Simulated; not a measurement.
# Cu2S2, r2SCAN: a self-consistent calculation at fixed positions

Program: an electronic-structure code (development build), plane waves with its own PAW datasets. The cell is a known structure type with other elements put in, at an estimated volume. It was generated, and needn't be a real material.

## Input

Lengths are in Å, energies in eV and positions fractional. Keys for the starting density, mixing and convergence are left out.

```yaml
crystal:
  lattice:
    - [5.04792609, 2.52396304, 2.52396304]
    - [2.52396304, 5.04792609, 2.52396304]
    - [2.52396304, 2.52396304, 5.04792609]
  atoms:
    - { symbol: Cu, position: [0.0, 0.0, 0.0], spin: 1.0 }
    - { symbol: Cu, position: [0.5, 0.5, 0.5], spin: 1.0 }
    - { symbol: S, position: [0.25, 0.25, 0.25] }
    - { symbol: S, position: [0.75, 0.75, 0.75] }
kpoints:
  mp_grid: { grid: [6, 6, 6], shift: [0.0, 0.0, 0.0] }
magnetization:
  spin_polarized: true
scf:
  occupations: { method: gaussian, width: 0.0118 }
hamiltonian:
  pseudopotentials: { kind: paw }
  xc: r2scan
basis:
  ecutwfc: 500
```

## Result

- Free energy: -15074.5329 eV per cell, -3768.6332 eV per atom (its zero depends on the PAW datasets)
- Energy extrapolated to zero smearing: -15074.5327 eV per cell
- Valence electrons: 50
- k-points at the start of the run: 32
- Spin: collinear
- Total spin moment of the cell: about 0.1 μB

Electrons near each atom are the smooth valence density's integral over a sphere (radii in Å: Cu 1.40, S 1.32). The spheres may overlap, only waves up to 11 Å⁻¹ are summed, and the values aren't ionic charges. The spin moments are the program's own, from other spheres that don't overlap.

| Atom | Electrons | Spin moment, μB |
|---|---|---|
| Cu 1 | 18.34 | 0.03 |
| Cu 2 | 18.34 | 0.03 |
| S 3 | 5.31 | 0.03 |
| S 4 | 5.31 | 0.03 |

Long-wave Fourier components of the smooth valence density, as its integral over the cell times exp(-iG·r), in electrons:

| h k l | d, Å | Re | Im |
|---|---|---|---|
| 0 1 1 | 2.914 | 23.7 | 0.00 |
| 1 0 1 | 2.914 | 23.7 | 0.00 |
| 1 1 0 | 2.914 | 23.7 | 0.00 |
| 2 2 2 | 2.914 | 23.7 | 0.00 |
| 1 1 2 | 2.524 | 30.2 | 0.00 |
| 1 2 1 | 2.524 | 30.2 | 0.00 |
| 2 1 1 | 2.524 | 30.2 | 0.00 |
| 0 1 -1 | 1.785 | 21.5 | 0.00 |
| 1 0 -1 | 1.785 | 21.5 | 0.00 |
| 1 -1 0 | 1.785 | 21.5 | 0.00 |
| 3 2 3 | 1.785 | 21.5 | 0.00 |
| 2 3 3 | 1.785 | 21.5 | 0.00 |
| 3 3 2 | 1.785 | 21.5 | 0.00 |
| 0 0 2 | 1.522 | 17.7 | 0.00 |

This state isn't known to be the ground state.
